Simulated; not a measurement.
# Re4Rh12, PBE: a self-consistent calculation at fixed positions

Program: an electronic-structure code (development build), plane waves with its own PAW datasets. The cell is a known structure type with other elements put in, at an estimated volume. It was generated, and needn't be a real material.

## Input

Lengths are in Å, energies in eV and positions fractional. Keys for the starting density, mixing and convergence are left out.

```yaml
crystal:
  lattice:
    - [0.0, 9.36012592, 0.0]
    - [-2.70203863, 4.68006296, 4.30860211]
    - [2.70203863, 4.68006296, 4.30860211]
  atoms:
    - { symbol: Re, position: [0.20835, 0.12505, 0.12495] }
    - { symbol: Re, position: [0.70835, 0.62505, 0.62495] }
    - { symbol: Re, position: [0.29165, 0.37505, 0.37495] }
    - { symbol: Re, position: [0.79165, 0.87505, 0.87495] }
    - { symbol: Rh, position: [0.208, 0.625, 0.625] }
    - { symbol: Rh, position: [0.708, 0.125, 0.125] }
    - { symbol: Rh, position: [0.0415, 0.6245, 0.1255] }
    - { symbol: Rh, position: [0.5415, 0.1245, 0.6255] }
    - { symbol: Rh, position: [0.4585, 0.3745, 0.8755] }
    - { symbol: Rh, position: [0.9585, 0.8745, 0.3755] }
    - { symbol: Rh, position: [0.292, 0.875, 0.875] }
    - { symbol: Rh, position: [0.792, 0.375, 0.375] }
    - { symbol: Rh, position: [0.4585, 0.8755, 0.3745] }
    - { symbol: Rh, position: [0.9585, 0.3755, 0.8745] }
    - { symbol: Rh, position: [0.0415, 0.1255, 0.6245] }
    - { symbol: Rh, position: [0.5415, 0.6255, 0.1245] }
kpoints:
  mp_grid: { grid: [3, 4, 4], shift: [0.0, 0.0, 0.0] }
magnetization:
  spin_polarized: true
  magnetic_field: 350.05
scf:
  occupations: { method: cold, width: 0.1585 }
hamiltonian:
  pseudopotentials: { kind: paw }
  xc: pbe
basis:
  ecutwfc: 420
```

## Result

- Free energy: -120308.1865 eV per cell, -7519.2617 eV per atom (its zero depends on the PAW datasets)
- Energy extrapolated to zero smearing: -120308.1741 eV per cell
- Valence electrons: 264
- k-points at the start of the run: 17
- Spin: collinear

Electrons near each atom are the smooth valence density's integral over a sphere (radii in Å: Re 1.40, Rh 1.40). The spheres may overlap, only waves up to 11 Å⁻¹ are summed, and the values aren't ionic charges. The spin moments are the program's own, from other spheres that don't overlap.

| Atom | Electrons | Spin moment, μB |
|---|---|---|
| Re 1 | 13.78 | 0.04 |
| Re 2 | 13.78 | 0.04 |
| Re 3 | 13.78 | 0.04 |
| Re 4 | 13.78 | 0.04 |
| Rh 5 | 16.63 | 0.05 |
| Rh 6 | 16.63 | 0.05 |
| Rh 7 | 16.63 | 0.04 |
| Rh 8 | 16.63 | 0.04 |
| Rh 9 | 16.63 | 0.04 |
| Rh 10 | 16.63 | 0.04 |
| Rh 11 | 16.63 | 0.05 |
| Rh 12 | 16.63 | 0.05 |
| Rh 13 | 16.63 | 0.04 |
| Rh 14 | 16.63 | 0.04 |
| Rh 15 | 16.63 | 0.04 |
| Rh 16 | 16.63 | 0.04 |

Long-wave Fourier components of the smooth valence density, as its integral over the cell times exp(-iG·r), in electrons:

| h k l | d, Å | Re | Im |
|---|---|---|---|
| 1 0 1 | 4.680 | 4.37 | -0.01 |
| 1 1 0 | 4.680 | 4.37 | 0.01 |
| 2 1 1 | 4.680 | 4.39 | 0.00 |
| 1 0 -1 | 3.170 | -8.95 | -0.01 |
| 1 1 2 | 3.170 | 8.94 | -0.01 |
| 1 2 1 | 3.170 | 8.94 | 0.01 |
| 1 -1 0 | 3.170 | -8.95 | 0.01 |
| 2 0 0 | 3.170 | 8.94 | 0.00 |
| 2 2 2 | 3.170 | -8.94 | 0.00 |
| 0 1 -1 | 2.702 | -9.91 | -0.02 |
| 3 1 2 | 2.702 | -9.90 | 0.01 |
| 3 2 1 | 2.702 | -9.90 | -0.01 |
| 2 0 2 | 2.340 | -61.3 | -0.01 |
| 2 2 0 | 2.340 | -61.3 | 0.01 |

This state isn't known to be the ground state.
